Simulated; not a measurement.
# Mg2Br3, a composed functional: a self-consistent calculation at fixed positions

Program: an electronic-structure code (development build), plane waves with its own PAW datasets. The cell is a crystal's, with a point defect. It was generated, and needn't be a real material.

## Input

Lengths are in Å, energies in eV and positions fractional. Keys for the starting density, mixing and convergence are left out.

```yaml
crystal:
  lattice:
    - [5.808804, 3.32534, 0.000509]
    - [-1.96958, 3.383038, -0.034117]
    - [0.028446, -0.048304, 6.427954]
  atoms:
    - { symbol: Mg, position: [0.979721, 0.059164, 0.0021] }
    - { symbol: Mg, position: [0.51177, 0.472015, 0.993322] }
    - { symbol: Br, position: [0.714807, 0.966015, 0.268347] }
    - { symbol: Br, position: [0.343915, 0.101837, 0.758407] }
    - { symbol: Br, position: [0.855408, 0.566737, 0.706084] }
kpoints:
  mp_grid: { grid: [3, 5, 3], shift: [0.5, 0.0, 0.0] }
magnetization:
  spin_polarized: false
scf:
  occupations: { method: fermi_dirac }
  lower_state_search: "off"
hamiltonian:
  pseudopotentials: { kind: paw }
  xc: { exchange: pbe, correlation: vwn5 }
basis:
  ecutwfc: 420
```

## Result

- Free energy: -12347.5014 eV per cell, -2469.5003 eV per atom (its zero depends on the PAW datasets)
- Energy extrapolated to zero smearing: -12347.4738 eV per cell
- Valence electrons: 41
- k-points at the start of the run: 23
- Spin: not polarised

Electrons near each atom are the smooth valence density's integral over a sphere (radii in Å: Mg 1.40, Br 1.40). The spheres may overlap, only waves up to 11 Å⁻¹ are summed, and the values aren't ionic charges.

| Atom | Electrons |
|---|---|
| Mg 1 | 8.77 |
| Mg 2 | 8.78 |
| Br 3 | 6.11 |
| Br 4 | 6.15 |
| Br 5 | 6.09 |

Long-wave Fourier components of the smooth valence density, as its integral over the cell times exp(-iG·r), in electrons:

| h k l | d, Å | Re | Im |
|---|---|---|---|
| 1 0 0 | 6.693 | -0.94 | 7.25 |
| 0 0 1 | 6.427 | 15.7 | 5.92 |
| 1 0 1 | 4.636 | 4.19 | 0.58 |
| 1 0 -1 | 4.636 | -5.86 | -0.93 |
| 0 1 0 | 3.914 | 3.24 | -4.13 |
| 1 -1 0 | 3.389 | 12.9 | -1.75 |
| 0 1 -1 | 3.369 | -1.17 | -0.41 |
| 1 1 0 | 3.368 | 6.52 | -0.61 |
| 2 0 0 | 3.347 | 9.04 | 5.87 |
| 0 1 1 | 3.317 | 1.79 | -8.57 |
| 0 0 2 | 3.214 | 5.19 | -0.14 |
| 1 -1 1 | 3.017 | 21.9 | 1.60 |
| 1 1 -1 | 3.002 | 9.56 | 2.89 |
| 1 -1 -1 | 2.980 | 4.67 | 2.11 |

This state isn't known to be the ground state.
